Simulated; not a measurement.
# Y2As4, a composed functional: a self-consistent calculation at fixed positions

Program: an electronic-structure code (development build), plane waves with its own PAW datasets. The cell is a known structure type with other elements put in, then strained and with its atoms displaced. It was generated, and needn't be a real material.

## Input

Lengths are in Å, energies in eV and positions fractional. Keys for the starting density, mixing and convergence are left out.

```yaml
crystal:
  lattice:
    - [4.627543, -0.003459, -0.003564]
    - [-0.002911, 3.922309, 0.00865]
    - [-1.695082, 0.019608, 8.251013]
  atoms:
    - { symbol: "Y", position: [0.411331, 0.244872, 0.283735] }
    - { symbol: "Y", position: [0.562733, 0.769202, 0.716392] }
    - { symbol: As, position: [0.834745, 0.274331, 0.01785] }
    - { symbol: As, position: [0.159281, 0.743165, 0.97804] }
    - { symbol: As, position: [0.040276, 0.252842, 0.606169] }
    - { symbol: As, position: [0.96633, 0.764608, 0.39646] }
kpoints:
  mp_grid: { grid: [4, 5, 3], shift: [0.0, 0.0, 0.0] }
magnetization:
  spin_polarized: false
scf:
  occupations: { method: gaussian, width: 0.0371 }
  lower_state_search: "off"
hamiltonian:
  pseudopotentials: { kind: paw }
  xc: { exchange: { rpbe: 0.3, rpw86: 0.7 }, correlation: vwn5 }
basis:
  ecutwfc: 420
```

## Result

- Free energy: -27519.0511 eV per cell, -4586.5085 eV per atom (its zero depends on the PAW datasets)
- Energy extrapolated to zero smearing: -27519.0500 eV per cell
- Valence electrons: 82
- k-points at the start of the run: 31
- Spin: not polarised

Electrons near each atom are the smooth valence density's integral over a sphere (radii in Å: Y 1.40, As 1.40). The spheres may overlap, only waves up to 11 Å⁻¹ are summed, and the values aren't ionic charges.

| Atom | Electrons |
|---|---|
| Y 1 | 8.78 |
| Y 2 | 8.80 |
| As 3 | 14.09 |
| As 4 | 14.09 |
| As 5 | 14.09 |
| As 6 | 14.08 |

Long-wave Fourier components of the smooth valence density, as its integral over the cell times exp(-iG·r), in electrons:

| h k l | d, Å | Re | Im |
|---|---|---|---|
| 0 0 1 | 8.250 | 1.64 | 0.55 |
| 1 0 0 | 4.532 | 23.8 | -1.36 |
| 1 0 -1 | 4.361 | -2.91 | 1.12 |
| 0 0 2 | 4.125 | 16.2 | 0.51 |
| 0 1 0 | 3.922 | -0.36 | 0.04 |
| 1 0 1 | 3.671 | -3.44 | 0.58 |
| 0 1 1 | 3.548 | -4.17 | -0.07 |
| 0 1 -1 | 3.536 | -1.91 | 0.11 |
| 1 0 -2 | 3.413 | 24.0 | 0.53 |
| 1 -1 0 | 2.967 | -8.75 | -0.64 |
| 1 1 0 | 2.965 | 6.83 | -0.51 |
| 1 -1 -1 | 2.921 | -3.08 | 0.23 |
| 1 1 -1 | 2.912 | 1.16 | -0.53 |
| 0 1 2 | 2.849 | -22.1 | 1.38 |

This state isn't known to be the ground state.
